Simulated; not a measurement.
# Nd2O2, PBE +U: a self-consistent calculation at fixed positions

Program: an electronic-structure code (development build), plane waves with its own PAW datasets. The cell is a known structure type with other elements put in, at an estimated volume. It was generated, and needn't be a real material.

## Input

Lengths are in Å, energies in eV and positions fractional. Keys for the starting density, mixing and convergence are left out.

```yaml
crystal:
  lattice:
    - [5.25174637, 2.62587319, 2.62587319]
    - [2.62587319, 5.25174637, 2.62587319]
    - [2.62587319, 2.62587319, 5.25174637]
  atoms:
    - { symbol: Nd, position: [0.0, 0.0, 0.0], spin: 4.0 }
    - { symbol: Nd, position: [0.5, 0.5, 0.5], spin: -4.0 }
    - { symbol: O, position: [0.25, 0.25, 0.25] }
    - { symbol: O, position: [0.75, 0.75, 0.75] }
kpoints:
  mp_grid: { grid: [6, 6, 6], shift: [0.0, 0.0, 0.0] }
magnetization:
  spin_polarized: true
scf:
  occupations: { method: fermi_dirac, width: 0.0247 }
hamiltonian:
  pseudopotentials: { kind: paw }
  xc: pbe
  hubbard:
    projectors: all-electron-ortho-atomic
    sites: [{ species: Nd, l: f, u_eff: 6.28 }]
basis:
  ecutwfc: 420
```

## Result

- Free energy: -15800.9841 eV per cell, -3950.2460 eV per atom (its zero depends on the PAW datasets)
- Energy extrapolated to zero smearing: -15800.9825 eV per cell
- Valence electrons: 40
- k-points at the start of the run: 112 (the crystal's symmetry wasn't imposed)
- Spin: collinear
- Total spin moment of the cell: about 0.0 μB

Electrons near each atom are the smooth valence density's integral over a sphere (radii in Å: Nd 1.40, O 0.95). The spheres may overlap, only waves up to 11 Å⁻¹ are summed, and the values aren't ionic charges. The spin moments are the program's own, from other spheres that don't overlap.

| Atom | Electrons | Spin moment, μB |
|---|---|---|
| Nd 1 | 11.48 | 3.02 |
| Nd 2 | 11.48 | -3.02 |
| O 3 | 5.57 | 0.00 |
| O 4 | 5.57 | 0.00 |

Long-wave Fourier components of the smooth valence density, as its integral over the cell times exp(-iG·r), in electrons:

| h k l | d, Å | Re | Im |
|---|---|---|---|
| 2 2 2 | 3.032 | 4.16 | 0.00 |
| 0 1 1 | 3.032 | 4.15 | 0.00 |
| 1 0 1 | 3.032 | 4.15 | 0.00 |
| 1 1 0 | 3.032 | 4.15 | 0.00 |
| 2 1 1 | 2.626 | 19.0 | 0.00 |
| 1 1 2 | 2.626 | 19.0 | 0.00 |
| 1 2 1 | 2.626 | 19.0 | 0.00 |
| 2 3 3 | 1.857 | 10.4 | 0.00 |
| 3 2 3 | 1.857 | 10.4 | 0.00 |
| 3 3 2 | 1.857 | 10.4 | 0.00 |
| 1 0 -1 | 1.857 | 10.4 | 0.00 |
| 1 -1 0 | 1.857 | 10.4 | 0.00 |
| 0 1 -1 | 1.857 | 10.4 | 0.00 |
| 4 3 3 | 1.583 | -1.19 | 0.00 |

This state isn't known to be the ground state. An open f shell has many self-consistent states, and a run often ends in a higher one.
